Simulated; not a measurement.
# Br4Be2, r2SCANh: a self-consistent calculation at fixed positions

Program: an electronic-structure code (development build), plane waves with its own PAW datasets. The cell is strained, with displaced atoms. It was generated, and needn't be a real material.

## Input

Lengths are in Å, energies in eV and positions fractional. Keys for the starting density, mixing and convergence are left out.

```yaml
crystal:
  lattice:
    - [0.016308, -0.004318, 5.515276]
    - [5.524528, -0.011308, 0.016385]
    - [2.743546, 5.155897, -2.753498]
  atoms:
    - { symbol: Br, position: [0.153572, 0.096753, 0.244354] }
    - { symbol: Br, position: [0.869582, 0.91943, 0.744492] }
    - { symbol: Br, position: [0.368256, 0.326629, 0.775097] }
    - { symbol: Br, position: [0.614326, 0.640926, 0.225497] }
    - { symbol: Be, position: [0.264949, 0.982243, 0.01854] }
    - { symbol: Be, position: [0.748631, 0.019274, 0.002221] }
kpoints:
  mp_grid: { grid: [2, 2, 2], shift: [0, 0, 0] }
magnetization:
  spin_polarized: false
scf:
  occupations: { method: gaussian, width: 0.1952 }
hamiltonian:
  pseudopotentials: { kind: paw }
  xc: r2scanh
basis:
  ecutwfc: 500
```

## Result

The hybrid ran on the mesh above. Its free energy and density were then corrected to a 4×4×4 mesh, by adding the change that an r2SCAN run showed between the two meshes.

- Free energy: -11363.9541 eV per cell, -1893.9923 eV per atom (its zero depends on the PAW datasets)
- Valence electrons: 32
- k-points at the start of the run: 8
- Spin: not polarised

Electrons near each atom are the smooth valence density's integral over a sphere (radii in Å: Br 1.40, Be 1.31). The spheres may overlap, only waves up to 11 Å⁻¹ are summed, and the values aren't ionic charges.

| Atom | Electrons |
|---|---|
| Br 1 | 6.19 |
| Br 2 | 6.15 |
| Br 3 | 6.21 |
| Br 4 | 6.17 |
| Be 5 | 2.25 |
| Be 6 | 1.90 |

Long-wave Fourier components of the smooth valence density, as its integral over the cell times exp(-iG·r), in electrons:

| h k l | d, Å | Re | Im |
|---|---|---|---|
| 0 0 1 | 5.159 | 4.01 | -0.10 |
| 0 1 0 | 4.879 | 5.18 | -0.96 |
| 1 0 -1 | 4.867 | -0.23 | -1.35 |
| 0 1 1 | 4.862 | 4.24 | 0.70 |
| 1 0 0 | 4.861 | -1.00 | -0.85 |
| 1 1 0 | 3.915 | -0.46 | -0.44 |
| 1 -1 -1 | 3.892 | 2.04 | -0.17 |
| 1 1 -1 | 3.125 | 11.8 | -0.07 |
| 1 1 1 | 3.113 | -12.2 | -0.43 |
| 1 -1 0 | 3.110 | 11.6 | -0.47 |
| 1 -1 -2 | 3.104 | -11.8 | 0.74 |
| 0 1 -1 | 2.925 | -1.36 | -0.75 |
| 1 0 -2 | 2.921 | -0.79 | 0.60 |
| 1 0 1 | 2.917 | -1.24 | 0.25 |

This state isn't known to be the ground state.
